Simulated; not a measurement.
# YPd2Si2, r2SCAN: a self-consistent calculation at fixed positions

Program: an electronic-structure code (development build), plane waves with its own PAW datasets. The cell is a slab in vacuum. It was generated, and needn't be a real material.

## Input

Lengths are in Å, energies in eV and positions fractional. Keys for the starting density, mixing and convergence are left out.

```yaml
crystal:
  lattice:
    - [5.720722, 0.0, 0.0]
    - [1.494309, -3.7582, 0.0]
    - [0.0, 0.0, 11.995154]
  atoms:
    - { symbol: "Y", position: [0.133368, 0.870279, 0.085275] }
    - { symbol: Pd, position: [0.550542, 0.188632, 0.012888] }
    - { symbol: Pd, position: [0.640321, 0.720088, 0.159281] }
    - { symbol: Si, position: [0.388579, 0.286364, 0.217107] }
    - { symbol: Si, position: [0.014778, 0.522128, 0.271737] }
kpoints:
  mp_grid: { grid: [4, 5, 1], shift: [0.5, 0.0, 0.0] }
magnetization:
  spin_polarized: false
scf:
  occupations: { method: methfessel_paxton, width: 0.1052 }
  lower_state_search: "off"
hamiltonian:
  pseudopotentials: { kind: paw }
  xc: r2scan
basis:
  ecutwfc: 500
```

## Result

- Free energy: -19107.6648 eV per cell, -3821.5330 eV per atom (its zero depends on the PAW datasets)
- Energy extrapolated to zero smearing: -19107.6641 eV per cell
- Valence electrons: 55
- k-points at the start of the run: 10
- Spin: not polarised

Electrons near each atom are the smooth valence density's integral over a sphere (radii in Å: Y 1.40, Pd 1.40, Si 1.40). The spheres may overlap, only waves up to 11 Å⁻¹ are summed, and the values aren't ionic charges.

| Atom | Electrons |
|---|---|
| Y 1 | 8.83 |
| Pd 2 | 17.26 |
| Pd 3 | 17.51 |
| Si 4 | 3.63 |
| Si 5 | 3.39 |

Long-wave Fourier components of the smooth valence density, as its integral over the cell times exp(-iG·r), in electrons:

| h k l | d, Å | Re | Im |
|---|---|---|---|
| 0 0 1 | 11.995 | 35.9 | -28.8 |
| 0 0 2 | 5.998 | 7.73 | -25.3 |
| 1 0 0 | 5.316 | -18.7 | 8.72 |
| 1 0 1 | 4.860 | -10.5 | 11.7 |
| 1 0 -1 | 4.860 | -21.2 | -0.19 |
| 0 0 3 | 3.998 | -1.07 | -8.97 |
| 1 0 2 | 3.978 | -2.42 | 6.07 |
| 1 0 -2 | 3.978 | -13.4 | -8.40 |
| 1 1 0 | 3.801 | -5.76 | 4.93 |
| 0 1 0 | 3.758 | 4.81 | 4.05 |
| 1 1 1 | 3.624 | -5.86 | 14.1 |
| 1 1 -1 | 3.624 | 5.57 | 1.53 |
| 0 1 1 | 3.586 | 18.3 | -0.22 |
| 0 1 -1 | 3.586 | -3.61 | -3.10 |

This state isn't known to be the ground state.
